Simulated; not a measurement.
# NSiZn3, a composed functional: a self-consistent calculation at fixed positions

Program: an electronic-structure code (development build), plane waves with its own PAW datasets. The cell is a known structure type with other elements put in, then strained and with its atoms displaced. It was generated, and needn't be a real material.

## Input

Lengths are in Å, energies in eV and positions fractional. Keys for the starting density, mixing and convergence are left out.

```yaml
crystal:
  lattice:
    - [4.058967, -0.019528, -0.10044]
    - [-0.019528, 4.178153, 0.011497]
    - [-0.10044, 0.011497, 4.139603]
  atoms:
    - { symbol: "N", position: [0.546008, 0.543346, 0.48115] }
    - { symbol: Si, position: [0.924027, 0.953202, 0.989815] }
    - { symbol: Zn, position: [0.939876, 0.512612, 0.480875] }
    - { symbol: Zn, position: [0.535995, 0.960645, 0.525217] }
    - { symbol: Zn, position: [0.502696, 0.527338, 0.016296] }
kpoints:
  mp_grid: { grid: [5, 4, 4], shift: [0.0, 0.0, 0.5] }
magnetization:
  spin_polarized: false
scf:
  occupations: { method: fermi_dirac, width: 0.0102 }
  lower_state_search: "off"
hamiltonian:
  pseudopotentials: { kind: paw }
  xc: { exchange: rpbe, correlation: vwn5 }
basis:
  ecutwfc: 420
```

## Result

- Free energy: -11113.1368 eV per cell, -2222.6274 eV per atom (its zero depends on the PAW datasets)
- Energy extrapolated to zero smearing: -11113.1359 eV per cell
- Valence electrons: 45
- k-points at the start of the run: 40
- Spin: not polarised

Electrons near each atom are the smooth valence density's integral over a sphere (radii in Å: N 1.02, Si 1.40, Zn 1.40). The spheres may overlap, only waves up to 11 Å⁻¹ are summed, and the values aren't ionic charges.

| Atom | Electrons |
|---|---|
| N 1 | 5.31 |
| Si 2 | 3.28 |
| Zn 3 | 12.25 |
| Zn 4 | 11.88 |
| Zn 5 | 11.58 |

Long-wave Fourier components of the smooth valence density, as its integral over the cell times exp(-iG·r), in electrons:

| h k l | d, Å | Re | Im |
|---|---|---|---|
| 0 1 0 | 4.178 | -11.8 | 6.59 |
| 0 0 1 | 4.136 | -11.6 | -0.96 |
| 1 0 0 | 4.055 | -12.2 | 8.05 |
| 1 0 -1 | 2.969 | -3.90 | -4.35 |
| 0 1 1 | 2.947 | -3.63 | 1.77 |
| 0 1 -1 | 2.932 | -3.64 | -5.43 |
| 1 -1 0 | 2.924 | -2.17 | 1.57 |
| 1 1 0 | 2.897 | -4.42 | -5.25 |
| 1 0 1 | 2.827 | -3.65 | -6.12 |
| 1 -1 -1 | 2.432 | 18.8 | 2.50 |
| 1 1 -1 | 2.408 | 19.9 | 4.09 |
| 1 -1 1 | 2.345 | 16.6 | -0.18 |
| 1 1 1 | 2.338 | 18.3 | 1.30 |
| 0 2 0 | 2.089 | 20.7 | -1.29 |

This state isn't known to be the ground state.
